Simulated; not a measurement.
# ErNd3, revPBE: a self-consistent calculation at fixed positions

Program: an electronic-structure code (development build), plane waves with its own PAW datasets. The cell is a known structure type with other elements put in, at an estimated volume. It was generated, and needn't be a real material.

## Input

Lengths are in Å, energies in eV and positions fractional. Keys for the starting density, mixing and convergence are left out.

```yaml
crystal:
  lattice:
    - [4.618866, 0.0, 0.0]
    - [0.0, 4.618866, 0.0]
    - [0.0, 0.0, 4.618866]
  atoms:
    - { symbol: Er, position: [0.0, 0.0, 0.0] }
    - { symbol: Nd, position: [0.0, 0.5, 0.5] }
    - { symbol: Nd, position: [0.5, 0.0, 0.5] }
    - { symbol: Nd, position: [0.5, 0.5, 0.0] }
kpoints:
  mp_grid: { grid: [4, 4, 4], shift: [0.5, 0.5, 0.5] }
magnetization:
  spin_polarized: false
scf:
  occupations: { method: gaussian, width: 0.0344 }
  lower_state_search: "off"
hamiltonian:
  pseudopotentials: { kind: paw }
  xc: revpbe
basis:
  ecutwfc: 420
```

## Result

- Free energy: -34103.2064 eV per cell, -8525.8016 eV per atom (its zero depends on the PAW datasets)
- Energy extrapolated to zero smearing: -34103.1862 eV per cell
- Valence electrons: 64
- k-points at the start of the run: 4
- Spin: not polarised

Electrons near each atom are the smooth valence density's integral over a sphere (radii in Å: Er 1.40, Nd 1.40). The spheres may overlap, only waves up to 11 Å⁻¹ are summed, and the values aren't ionic charges.

| Atom | Electrons |
|---|---|
| Er 1 | 20.27 |
| Nd 2 | 11.84 |
| Nd 3 | 11.84 |
| Nd 4 | 11.84 |

Long-wave Fourier components of the smooth valence density, as its integral over the cell times exp(-iG·r), in electrons:

| h k l | d, Å | Re | Im |
|---|---|---|---|
| 0 0 1 | 4.619 | 8.16 | 0.00 |
| 0 1 0 | 4.619 | 8.16 | 0.00 |
| 1 0 0 | 4.619 | 8.16 | 0.00 |
| 0 1 1 | 3.266 | 8.11 | 0.00 |
| 0 1 -1 | 3.266 | 8.11 | 0.00 |
| 1 0 1 | 3.266 | 8.11 | 0.00 |
| 1 0 -1 | 3.266 | 8.11 | 0.00 |
| 1 1 0 | 3.266 | 8.11 | 0.00 |
| 1 -1 0 | 3.266 | 8.11 | 0.00 |
| 1 1 1 | 2.667 | 29.9 | 0.00 |
| 1 1 -1 | 2.667 | 29.9 | 0.00 |
| 1 -1 1 | 2.667 | 29.9 | 0.00 |
| 1 -1 -1 | 2.667 | 29.9 | 0.00 |
| 0 0 2 | 2.309 | 24.7 | 0.00 |

This state isn't known to be the ground state.
